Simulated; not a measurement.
# RhO2, r2SCAN0: a self-consistent calculation at fixed positions

Program: an electronic-structure code (development build), plane waves with its own PAW datasets. The cell is a known structure type with other elements put in, at an estimated volume. It was generated, and needn't be a real material.

## Input

Lengths are in Å, energies in eV and positions fractional. Keys for the starting density, mixing and convergence are left out.

```yaml
crystal:
  lattice:
    - [2.501965, 1.461563, 0.0]
    - [2.501965, -1.461563, 0.0]
    - [1.589376, 0.0, -11.111925]
  atoms:
    - { symbol: Rh, position: [0.0, 0.0, 0.0], spin: 1.0 }
    - { symbol: O, position: [0.636, 0.636, 0.104], spin: 0.0 }
    - { symbol: O, position: [0.363, 0.363, 0.916], spin: 0.0 }
kpoints:
  mp_grid: { grid: [7, 7, 2], shift: [0, 0, 0] }
magnetization:
  spin_polarized: true
scf:
  occupations: { method: fermi_dirac }
hamiltonian:
  pseudopotentials: { kind: paw }
  xc: r2scan0
basis:
  ecutwfc: 500
```

## Result

- Free energy: -7546.3319 eV per cell, -2515.4440 eV per atom (its zero depends on the PAW datasets)
- Energy extrapolated to zero smearing: -7546.3319 eV per cell
- Valence electrons: 29
- k-points at the start of the run: 32
- Spin: collinear
- Total spin moment of the cell: about 1.0 μB

Electrons near each atom are the smooth valence density's integral over a sphere (radii in Å: Rh 1.40, O 0.95). The spheres may overlap, only waves up to 11 Å⁻¹ are summed, and the values aren't ionic charges. The spin moments are the program's own, from other spheres that don't overlap.

| Atom | Electrons | Spin moment, μB |
|---|---|---|
| Rh 1 | 17.05 | 0.57 |
| O 2 | 5.65 | 0.11 |
| O 3 | 5.82 | 0.15 |

Long-wave Fourier components of the smooth valence density, as its integral over the cell times exp(-iG·r), in electrons:

| h k l | d, Å | Re | Im |
|---|---|---|---|
| 0 0 1 | 11.112 | 26.0 | -0.65 |
| 0 0 2 | 5.556 | 18.5 | -0.54 |
| 0 0 3 | 3.704 | 10.1 | 0.38 |
| 0 0 4 | 2.778 | 4.10 | 1.49 |
| 0 1 0 | 2.518 | 3.80 | -0.03 |
| 1 0 0 | 2.518 | 3.78 | -0.05 |
| 0 1 1 | 2.494 | 7.89 | 0.03 |
| 1 0 1 | 2.494 | 7.83 | 0.02 |
| 1 1 1 | 2.494 | 3.64 | 0.31 |
| 1 1 0 | 2.477 | 7.65 | 0.02 |
| 0 1 -1 | 2.418 | 1.31 | -0.48 |
| 1 0 -1 | 2.418 | 1.30 | -0.49 |
| 1 1 2 | 2.392 | 1.28 | 0.86 |
| 0 1 2 | 2.358 | 11.6 | -0.42 |

This state isn't known to be the ground state.
